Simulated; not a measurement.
# BePdPt6Ge2, PBE: a self-consistent calculation at fixed positions

Program: an electronic-structure code (development build), plane waves with its own PAW datasets. The cell is a stack of two films. It was generated, and needn't be a real material.

## Input

Lengths are in Å, energies in eV and positions fractional. Keys for the starting density, mixing and convergence are left out.

```yaml
crystal:
  lattice:
    - [3.487742, 0.038289, -0.006604]
    - [-0.038289, -3.347442, 0.000376]
    - [-0.026324, -0.001498, 13.910878]
  atoms:
    - { symbol: Be, position: [0.911116, 0.638746, 0.035549] }
    - { symbol: Pd, position: [0.408975, 0.177061, 0.123217] }
    - { symbol: Pt, position: [0.772295, 0.523817, 0.49631] }
    - { symbol: Pt, position: [0.744082, 0.509306, 0.863194] }
    - { symbol: Pt, position: [0.70083, 0.985422, 0.297581] }
    - { symbol: Pt, position: [0.747223, 0.026442, 0.683749] }
    - { symbol: Pt, position: [0.201035, 0.492652, 0.29295] }
    - { symbol: Pt, position: [0.210628, 0.515244, 0.673969] }
    - { symbol: Ge, position: [0.206553, 0.988583, 0.482705] }
    - { symbol: Ge, position: [0.203313, 0.981136, 0.868209] }
kpoints:
  mp_grid: { grid: [5, 5, 2], shift: [0.0, 0.5, 0.5] }
magnetization:
  spin_polarized: false
scf:
  occupations: { method: fermi_dirac }
  lower_state_search: "off"
hamiltonian:
  pseudopotentials: { kind: paw }
  xc: pbe
basis:
  ecutwfc: 420
```

## Result

- Free energy: -90787.3816 eV per cell, -9078.7382 eV per atom (its zero depends on the PAW datasets)
- Energy extrapolated to zero smearing: -90787.2379 eV per cell
- Valence electrons: 156
- k-points at the start of the run: 25
- Spin: not polarised

Electrons near each atom are the smooth valence density's integral over a sphere (radii in Å: Be 1.31, Pd 1.40, Pt 1.40, Ge 1.40). The spheres may overlap, only waves up to 11 Å⁻¹ are summed, and the values aren't ionic charges.

| Atom | Electrons |
|---|---|
| Be 1 | 1.39 |
| Pd 2 | 17.09 |
| Pt 3 | 17.30 |
| Pt 4 | 17.32 |
| Pt 5 | 17.42 |
| Pt 6 | 17.50 |
| Pt 7 | 17.43 |
| Pt 8 | 17.52 |
| Ge 9 | 13.50 |
| Ge 10 | 13.39 |

Long-wave Fourier components of the smooth valence density, as its integral over the cell times exp(-iG·r), in electrons:

| h k l | d, Å | Re | Im |
|---|---|---|---|
| 0 0 1 | 13.911 | -21.0 | 6.69 |
| 0 0 2 | 6.955 | -20.7 | 7.38 |
| 0 0 3 | 4.637 | -6.51 | 10.9 |
| 1 0 0 | 3.487 | -0.35 | -1.74 |
| 0 0 4 | 3.478 | -7.83 | 0.70 |
| 1 0 -1 | 3.385 | -2.88 | -16.5 |
| 1 0 1 | 3.379 | -19.1 | 6.04 |
| 0 1 0 | 3.347 | 1.57 | -6.65 |
| 0 1 1 | 3.254 | -3.08 | -14.3 |
| 0 1 -1 | 3.254 | 12.2 | -2.95 |
| 1 0 -2 | 3.122 | 10.4 | -10.4 |
| 1 0 2 | 3.112 | -5.15 | 10.9 |
| 0 1 2 | 3.016 | -14.5 | -0.90 |
| 0 1 -2 | 3.016 | 11.7 | 5.71 |

This state isn't known to be the ground state.
